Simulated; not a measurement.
# As6Zn8Na2, r2SCAN: a self-consistent calculation at fixed positions

Program: an electronic-structure code (development build), plane waves with its own PAW datasets. The cell is a known structure type with other elements put in, then strained and with its atoms displaced. It was generated, and needn't be a real material.

## Input

Lengths are in Å, energies in eV and positions fractional. Keys for the starting density, mixing and convergence are left out.

```yaml
crystal:
  lattice:
    - [4.219459, 0.076602, -0.0919]
    - [2.176064, 3.594934, 0.011942]
    - [-0.485119, 0.352876, 21.846934]
  atoms:
    - { symbol: As, position: [0.665189, 0.649682, 0.755609] }
    - { symbol: As, position: [0.297887, 0.328265, 0.246578] }
    - { symbol: As, position: [0.627914, 0.707894, 0.081306] }
    - { symbol: As, position: [0.300851, 0.297337, 0.594986] }
    - { symbol: As, position: [0.638708, 0.653119, 0.410226] }
    - { symbol: As, position: [0.365615, 0.299619, 0.927216] }
    - { symbol: Zn, position: [0.698679, 0.593975, 0.604001] }
    - { symbol: Zn, position: [0.302462, 0.362878, 0.111426] }
    - { symbol: Zn, position: [0.669682, 0.616045, 0.88551] }
    - { symbol: Zn, position: [0.312543, 0.361106, 0.378172] }
    - { symbol: Zn, position: [0.652683, 0.661932, 0.196249] }
    - { symbol: Zn, position: [0.330472, 0.295188, 0.69841] }
    - { symbol: Zn, position: [0.719568, 0.626829, 0.304307] }
    - { symbol: Zn, position: [0.367344, 0.326243, 0.804527] }
    - { symbol: Na, position: [0.99361, 0.994021, 0.999137] }
    - { symbol: Na, position: [0.969012, 0.011892, 0.498346] }
kpoints:
  mp_grid: { grid: [5, 5, 1], shift: [0.0, 0.0, 0.5] }
magnetization:
  spin_polarized: false
scf:
  occupations: { method: fermi_dirac }
  lower_state_search: "off"
hamiltonian:
  pseudopotentials: { kind: paw }
  xc: r2scan
basis:
  ecutwfc: 500
```

## Result

- Free energy: -58774.1447 eV per cell, -3673.3840 eV per atom (its zero depends on the PAW datasets)
- Energy extrapolated to zero smearing: -58774.1325 eV per cell
- Valence electrons: 204
- k-points at the start of the run: 13
- Spin: not polarised

Electrons near each atom are the smooth valence density's integral over a sphere (radii in Å: As 1.40, Zn 1.40, Na 1.40). The spheres may overlap, only waves up to 11 Å⁻¹ are summed, and the values aren't ionic charges.

| Atom | Electrons |
|---|---|
| As 1 | 14.12 |
| As 2 | 14.14 |
| As 3 | 14.23 |
| As 4 | 14.47 |
| As 5 | 14.29 |
| As 6 | 14.14 |
| Zn 7 | 11.43 |
| Zn 8 | 11.27 |
| Zn 9 | 11.19 |
| Zn 10 | 11.31 |
| Zn 11 | 11.34 |
| Zn 12 | 11.42 |
| Zn 13 | 11.43 |
| Zn 14 | 11.29 |
| Na 15 | 8.35 |
| Na 16 | 8.23 |

Long-wave Fourier components of the smooth valence density, as its integral over the cell times exp(-iG·r), in electrons:

| h k l | d, Å | Re | Im |
|---|---|---|---|
| 0 0 1 | 21.822 | 2.51 | -1.14 |
| 0 0 2 | 10.911 | -12.9 | 0.32 |
| 0 0 3 | 7.274 | 5.22 | 0.68 |
| 0 0 4 | 5.455 | -15.7 | -3.42 |
| 0 0 5 | 4.364 | 8.20 | 4.98 |
| 1 1 0 | 3.687 | -54.5 | -7.99 |
| 1 1 -1 | 3.648 | 8.74 | 2.22 |
| 0 0 6 | 3.637 | -51.1 | 3.54 |
| 1 1 1 | 3.622 | -6.51 | 7.07 |
| 1 0 0 | 3.566 | -52.3 | -0.56 |
| 0 1 0 | 3.553 | -58.0 | -7.79 |
| 1 0 -1 | 3.550 | -12.6 | 2.25 |
| 0 1 1 | 3.526 | 17.8 | 5.74 |
| 1 1 -2 | 3.516 | 28.7 | -6.95 |

This state isn't known to be the ground state.
